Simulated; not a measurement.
# GeBaTe6, HSE06: a self-consistent calculation at fixed positions

Program: an electronic-structure code (development build), plane waves with its own PAW datasets. The cell is a known structure type with other elements put in, at an estimated volume. It was generated, and needn't be a real material.

## Input

Lengths are in Å, energies in eV and positions fractional. Keys for the starting density, mixing and convergence are left out.

```yaml
crystal:
  lattice:
    - [6.232946, 0.0, 0.0]
    - [-0.864227, 6.172742, 0.0]
    - [-0.864227, -0.99365, 6.092239]
  atoms:
    - { symbol: Ge, position: [0.0, 0.0, 0.0] }
    - { symbol: Ba, position: [0.5, 0.5, 0.5] }
    - { symbol: Te, position: [0.746, 0.746, 0.085] }
    - { symbol: Te, position: [0.085, 0.746, 0.746] }
    - { symbol: Te, position: [0.746, 0.085, 0.746] }
    - { symbol: Te, position: [0.254, 0.254, 0.915] }
    - { symbol: Te, position: [0.254, 0.915, 0.254] }
    - { symbol: Te, position: [0.915, 0.254, 0.254] }
kpoints:
  mp_grid: { grid: [2, 2, 2], shift: [0, 0, 0] }
magnetization:
  spin_polarized: false
scf:
  occupations: { method: fermi_dirac }
hamiltonian:
  pseudopotentials: { kind: paw }
  xc: hse06
basis:
  ecutwfc: 420
```

## Result

The hybrid ran on the mesh above. Its free energy and density were then corrected to a 3×3×3 mesh, by adding the change that a PBE run showed between the two meshes.

- Free energy: -52148.5004 eV per cell, -6518.5625 eV per atom (its zero depends on the PAW datasets)
- Valence electrons: 120
- k-points at the start of the run: 4
- Spin: not polarised

Electrons near each atom are the smooth valence density's integral over a sphere (radii in Å: Ge 1.40, Ba 1.40, Te 1.40). The spheres may overlap, only waves up to 11 Å⁻¹ are summed, and the values aren't ionic charges.

| Atom | Electrons |
|---|---|
| Ge 1 | 15.07 |
| Ba 2 | 7.32 |
| Te 3 | 14.27 |
| Te 4 | 14.27 |
| Te 5 | 14.27 |
| Te 6 | 14.27 |
| Te 7 | 14.27 |
| Te 8 | 14.27 |

Long-wave Fourier components of the smooth valence density, as its integral over the cell times exp(-iG·r), in electrons:

| h k l | d, Å | Re | Im |
|---|---|---|---|
| 0 1 0 | 6.092 | 27.5 | 0.00 |
| 1 0 0 | 6.092 | 27.5 | 0.00 |
| 0 0 1 | 6.092 | 27.5 | 0.00 |
| 1 0 -1 | 4.703 | 16.2 | 0.00 |
| 1 -1 0 | 4.703 | 16.2 | 0.00 |
| 0 1 -1 | 4.703 | 16.2 | 0.00 |
| 1 1 0 | 3.998 | 15.6 | 0.00 |
| 1 0 1 | 3.998 | 15.6 | 0.00 |
| 0 1 1 | 3.998 | 15.6 | 0.00 |
| 1 1 -1 | 3.723 | 25.7 | 0.00 |
| 1 -1 1 | 3.723 | 25.7 | 0.00 |
| 1 -1 -1 | 3.723 | 25.7 | 0.00 |
| 1 1 1 | 3.059 | -44.2 | 0.00 |
| 0 2 0 | 3.046 | -15.6 | 0.00 |

This state isn't known to be the ground state.
